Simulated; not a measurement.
# Mg6I2F6, PBE: a self-consistent calculation at fixed positions

Program: an electronic-structure code (development build), plane waves with its own PAW datasets. The cell is disordered. It was generated, and needn't be a real material.

## Input

Lengths are in Å, energies in eV and positions fractional. Keys for the starting density, mixing and convergence are left out.

```yaml
crystal:
  lattice:
    - [6.822308, 1.805245, -0.174945]
    - [1.012091, 6.858996, 0.351947]
    - [0.297721, 0.66788, 5.199204]
  atoms:
    - { symbol: Mg, position: [0.169625, 0.678693, 0.708185] }
    - { symbol: Mg, position: [0.415395, 0.485664, 0.273172] }
    - { symbol: Mg, position: [0.907974, 0.115637, 0.452429] }
    - { symbol: Mg, position: [0.565435, 0.769384, 0.47902] }
    - { symbol: Mg, position: [0.563696, 0.282249, 0.810798] }
    - { symbol: Mg, position: [0.237086, 0.954704, 0.074383] }
    - { symbol: I, position: [0.977748, 0.551045, 0.273919] }
    - { symbol: I, position: [0.943655, 0.374379, 0.820423] }
    - { symbol: F, position: [0.537946, 0.94695, 0.835427] }
    - { symbol: F, position: [0.215169, 0.228476, 0.533364] }
    - { symbol: F, position: [0.811031, 0.762978, 0.787201] }
    - { symbol: F, position: [0.60129, 0.590422, 0.917603] }
    - { symbol: F, position: [0.250141, 0.31762, 0.047219] }
    - { symbol: F, position: [0.571622, 0.114066, 0.4351] }
kpoints:
  mp_grid: { grid: [3, 3, 4], shift: [0.0, 0.5, 0.0] }
magnetization:
  spin_polarized: false
scf:
  occupations: { method: fermi_dirac }
  lower_state_search: "off"
hamiltonian:
  pseudopotentials: { kind: paw }
  xc: pbe
basis:
  ecutwfc: 420
```

## Result

- Free energy: -31415.5802 eV per cell, -2243.9700 eV per atom (its zero depends on the PAW datasets)
- Energy extrapolated to zero smearing: -31415.5056 eV per cell
- Valence electrons: 136
- k-points at the start of the run: 19
- Spin: not polarised

Electrons near each atom are the smooth valence density's integral over a sphere (radii in Å: Mg 1.40, I 1.40, F 0.96). The spheres may overlap, only waves up to 11 Å⁻¹ are summed, and the values aren't ionic charges.

| Atom | Electrons |
|---|---|
| Mg 1 | 8.85 |
| Mg 2 | 8.87 |
| Mg 3 | 8.77 |
| Mg 4 | 8.73 |
| Mg 5 | 8.74 |
| Mg 6 | 8.80 |
| I 7 | 15.19 |
| I 8 | 15.13 |
| F 9 | 6.68 |
| F 10 | 6.68 |
| F 11 | 6.69 |
| F 12 | 6.67 |
| F 13 | 6.71 |
| F 14 | 6.65 |

Long-wave Fourier components of the smooth valence density, as its integral over the cell times exp(-iG·r), in electrons:

| h k l | d, Å | Re | Im |
|---|---|---|---|
| 1 0 0 | 6.493 | 3.21 | -0.73 |
| 0 1 0 | 6.288 | -18.2 | -6.33 |
| 1 1 0 | 5.774 | -20.6 | -5.46 |
| 0 0 1 | 5.160 | -1.18 | 11.0 |
| 0 1 1 | 4.380 | -8.34 | 3.58 |
| 1 1 1 | 4.172 | 2.46 | -10.8 |
| 1 0 -1 | 4.061 | 11.2 | -4.05 |
| 1 0 1 | 4.019 | -13.4 | -8.51 |
| 1 -1 0 | 3.834 | -8.73 | 4.68 |
| 0 1 -1 | 3.687 | -9.18 | -3.28 |
| 1 1 -1 | 3.589 | -5.53 | -7.00 |
| 2 1 0 | 3.489 | -5.95 | -13.1 |
| 1 2 0 | 3.393 | 9.02 | -7.11 |
| 1 -1 -1 | 3.257 | 0.38 | -7.72 |

This state isn't known to be the ground state.
